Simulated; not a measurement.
# GdAg, r2SCAN: a self-consistent calculation at fixed positions

Program: an electronic-structure code (development build), plane waves with its own PAW datasets. The cell is a known structure type with other elements put in, then strained and with its atoms displaced. It was generated, and needn't be a real material.

## Input

Lengths are in Å, energies in eV and positions fractional. Keys for the starting density, mixing and convergence are left out.

```yaml
crystal:
  lattice:
    - [3.672773, 0.070525, 0.048677]
    - [0.070525, 3.841848, 0.039531]
    - [0.048677, 0.039531, 3.765553]
  atoms:
    - { symbol: Gd, position: [0.495722, 0.447785, 0.470327] }
    - { symbol: Ag, position: [0.015896, 0.068827, 0.973456] }
kpoints:
  mp_grid: { grid: [5, 5, 5], shift: [0.5, 0.5, 0.5] }
magnetization:
  spin_polarized: false
scf:
  occupations: { method: fermi_dirac, width: 0.0195 }
  lower_state_search: standard
hamiltonian:
  pseudopotentials: { kind: paw }
  xc: r2scan
basis:
  ecutwfc: 500
```

## Result

- Free energy: -16942.5876 eV per cell, -8471.2938 eV per atom (its zero depends on the PAW datasets)
- Energy extrapolated to zero smearing: -16942.5863 eV per cell
- Valence electrons: 37
- k-points at the start of the run: 63
- Spin: not polarised

Electrons near each atom are the smooth valence density's integral over a sphere (radii in Å: Gd 1.40, Ag 1.40). The spheres may overlap, only waves up to 11 Å⁻¹ are summed, and the values aren't ionic charges.

| Atom | Electrons |
|---|---|
| Gd 1 | 15.84 |
| Ag 2 | 18.12 |

Long-wave Fourier components of the smooth valence density, as its integral over the cell times exp(-iG·r), in electrons:

| h k l | d, Å | Re | Im |
|---|---|---|---|
| 0 1 0 | 3.839 | 1.44 | -10.2 |
| 0 0 1 | 3.764 | 2.18 | 0.12 |
| 1 0 0 | 3.670 | 2.10 | -1.76 |
| 0 1 1 | 2.715 | 19.6 | 1.69 |
| 1 1 0 | 2.704 | 19.0 | -2.55 |
| 1 0 1 | 2.662 | 20.7 | 2.78 |
| 0 1 -1 | 2.661 | 18.8 | -5.13 |
| 1 -1 0 | 2.605 | 19.5 | 0.92 |
| 1 0 -1 | 2.595 | 19.9 | -4.42 |
| 1 1 1 | 2.231 | 2.11 | -7.47 |
| 1 1 -1 | 2.162 | -0.47 | -7.16 |
| 1 -1 1 | 2.147 | 0.51 | 5.21 |
| 1 -1 -1 | 2.138 | 2.32 | 4.98 |
| 0 2 0 | 1.920 | 10.0 | -2.18 |

This state isn't known to be the ground state.
